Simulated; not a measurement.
# I2Li2O4H8, a composed functional: a self-consistent calculation at fixed positions

Program: an electronic-structure code (development build), plane waves with its own PAW datasets. The cell is strained, with displaced atoms. It was generated, and needn't be a real material.

## Input

Lengths are in Å, energies in eV and positions fractional. Keys for the starting density, mixing and convergence are left out.

```yaml
crystal:
  lattice:
    - [5.490919, -0.033769, -0.008602]
    - [2.65026, 6.140171, -0.015968]
    - [1.102767, 3.001071, 6.078451]
  atoms:
    - { symbol: I, position: [0.258312, 0.124156, 0.238733] }
    - { symbol: I, position: [0.747244, 0.862718, 0.780679] }
    - { symbol: Li, position: [0.290361, 0.41272, 0.479314] }
    - { symbol: Li, position: [0.696948, 0.595494, 0.523484] }
    - { symbol: O, position: [0.98634, 0.706735, 0.30664] }
    - { symbol: O, position: [0.016615, 0.284966, 0.693673] }
    - { symbol: O, position: [0.60953, 0.475872, 0.3081] }
    - { symbol: O, position: [0.392982, 0.508687, 0.703025] }
    - { symbol: H, position: [0.986164, 0.705387, 0.170174] }
    - { symbol: H, position: [0.015275, 0.290958, 0.83873] }
    - { symbol: H, position: [0.072426, 0.808224, 0.297134] }
    - { symbol: H, position: [0.931334, 0.184858, 0.72426] }
    - { symbol: H, position: [0.556127, 0.627428, 0.169221] }
    - { symbol: H, position: [0.43723, 0.373514, 0.826458] }
    - { symbol: H, position: [0.730066, 0.356041, 0.263619] }
    - { symbol: H, position: [0.275028, 0.635846, 0.74261] }
kpoints:
  mp_grid: { grid: [4, 3, 3], shift: [0.0, 0.0, 0.0] }
magnetization:
  spin_polarized: false
scf:
  occupations: { method: tetrahedron }
  lower_state_search: "off"
hamiltonian:
  pseudopotentials: { kind: paw }
  xc:
    exchange: { pbe: { weight: 1.0, kappa: 0.473, mu: 0.2055 } }
    correlation: { pbe: { weight: 1.0, beta: 0.0496 } }
basis:
  ecutwfc: 420
```

## Result

- Free energy: -17799.5851 eV per cell, -1112.4741 eV per atom (its zero depends on the PAW datasets)
- Valence electrons: 72
- k-points at the start of the run: 19
- Spin: not polarised

Electrons near each atom are the smooth valence density's integral over a sphere (radii in Å: I 1.40, Li 1.40, O 0.95, H 0.66). The spheres may overlap, only waves up to 11 Å⁻¹ are summed, and the values aren't ionic charges.

| Atom | Electrons |
|---|---|
| I 1 | 15.12 |
| I 2 | 15.12 |
| Li 3 | 3.17 |
| Li 4 | 3.03 |
| O 5 | 6.06 |
| O 6 | 6.04 |
| O 7 | 5.99 |
| O 8 | 6.09 |
| H 9 | 1.11 |
| H 10 | 0.93 |
| H 11 | 1.11 |
| H 12 | 1.27 |
| H 13 | 0.98 |
| H 14 | 1.30 |
| H 15 | 1.05 |
| H 16 | 1.02 |

Long-wave Fourier components of the smooth valence density, as its integral over the cell times exp(-iG·r), in electrons:

| h k l | d, Å | Re | Im |
|---|---|---|---|
| 0 0 1 | 6.086 | -7.61 | -0.06 |
| 0 1 0 | 5.523 | -0.08 | 0.28 |
| 0 1 1 | 5.464 | 0.63 | 0.49 |
| 1 0 0 | 5.053 | 1.31 | -0.11 |
| 1 1 0 | 4.667 | -14.1 | -0.17 |
| 1 1 1 | 4.538 | -15.9 | 0.80 |
| 1 0 -1 | 3.946 | 16.7 | 1.10 |
| 1 0 1 | 3.832 | -16.5 | 1.56 |
| 0 1 -1 | 3.409 | 15.6 | 1.88 |
| 0 1 2 | 3.367 | -15.5 | 1.41 |
| 1 2 1 | 3.252 | 1.74 | 0.33 |
| 1 -1 -1 | 3.214 | 29.9 | -0.60 |
| 1 1 -1 | 3.207 | 6.86 | 0.95 |
| 1 -1 0 | 3.194 | 23.4 | -0.98 |

This state isn't known to be the ground state.
